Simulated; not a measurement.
# Ni2O4, r2SCAN with spin-orbit coupling: a self-consistent calculation at fixed positions

Program: an electronic-structure code (development build), plane waves with its own PAW datasets. The cell is a known structure type with other elements put in, then strained and with its atoms displaced. It was generated, and needn't be a real material.

## Input

Lengths are in Å, energies in eV and positions fractional. Keys for the starting density, mixing and convergence are left out.

```yaml
crystal:
  lattice:
    - [4.297151, -0.001716, 0.000338]
    - [-0.001735, 4.361971, 0.00729]
    - [0.000237, 0.005042, 3.00778]
  atoms:
    - { symbol: Ni, position: [0.014028, 0.04281, 0.000637], spin: 2, spin_axis: [8.0e-05, 0.00168, 1.0] }
    - { symbol: Ni, position: [0.547652, 0.463399, 0.487425], spin: -2, spin_axis: [8.0e-05, 0.00168, 1.0] }
    - { symbol: O, position: [0.252803, 0.307568, 0.008016] }
    - { symbol: O, position: [0.728194, 0.729985, 0.981981] }
    - { symbol: O, position: [0.822152, 0.174416, 0.500532] }
    - { symbol: O, position: [0.25499, 0.817635, 0.428373] }
kpoints:
  mp_grid: { grid: [4, 4, 6], shift: [0.0, 0.0, 0.0] }
magnetization:
  noncollinear: true
  spin_orbit: true
scf:
  occupations: { method: gaussian, width: 0.1799 }
hamiltonian:
  pseudopotentials: { kind: paw_fr }
  xc: r2scan
basis:
  ecutwfc: 500
```

## Result

- Free energy: -13953.3956 eV per cell, -2325.5659 eV per atom (its zero depends on the PAW datasets)
- Energy extrapolated to zero smearing: -13953.3709 eV per cell
- Valence electrons: 60
- k-points at the start of the run: 96
- Spin: spinor wavefunctions
- Total spin moment of the cell: about (0.0, 0.0, 0.9) μB

Electrons near each atom are the smooth valence density's integral over a sphere (radii in Å: Ni 1.38, O 0.95). The spheres may overlap, only waves up to 11 Å⁻¹ are summed, and the values aren't ionic charges. The spin moments are the program's own, under a smooth weight round each atom that overlaps its neighbours', so an atom can show some of a neighbour's spin and they needn't add up to the total.

| Atom | Electrons | Spin moment (x, y, z), μB |
|---|---|---|
| Ni 1 | 19.95 | 0.00, 0.00, 0.58 |
| Ni 2 | 18.18 | 0.00, 0.00, -0.87 |
| O 3 | 5.81 | 0.00, 0.00, 0.33 |
| O 4 | 5.56 | 0.00, 0.00, 0.33 |
| O 5 | 5.80 | 0.00, 0.00, 0.08 |
| O 6 | 5.48 | 0.00, 0.00, 0.60 |

Long-wave Fourier components of the smooth valence density, as its integral over the cell times exp(-iG·r), in electrons:

| h k l | d, Å | Re | Im |
|---|---|---|---|
| 0 1 0 | 4.362 | 1.86 | -7.12 |
| 1 0 0 | 4.297 | 1.91 | 2.61 |
| 1 -1 0 | 3.062 | 26.7 | -0.93 |
| 1 1 0 | 3.060 | 26.0 | -7.00 |
| 0 0 1 | 3.008 | 0.38 | -2.72 |
| 0 1 1 | 2.480 | 19.1 | 0.31 |
| 0 1 -1 | 2.472 | 17.7 | -0.17 |
| 1 0 1 | 2.464 | 19.4 | -3.92 |
| 1 0 -1 | 2.464 | 23.3 | -5.63 |
| 0 2 0 | 2.181 | 9.74 | 0.39 |
| 2 0 0 | 2.149 | 8.27 | -6.17 |
| 1 -1 -1 | 2.148 | 13.3 | 6.44 |
| 1 1 1 | 2.148 | -13.3 | -3.89 |
| 1 -1 1 | 2.143 | 11.3 | 7.83 |

This state isn't known to be the ground state.
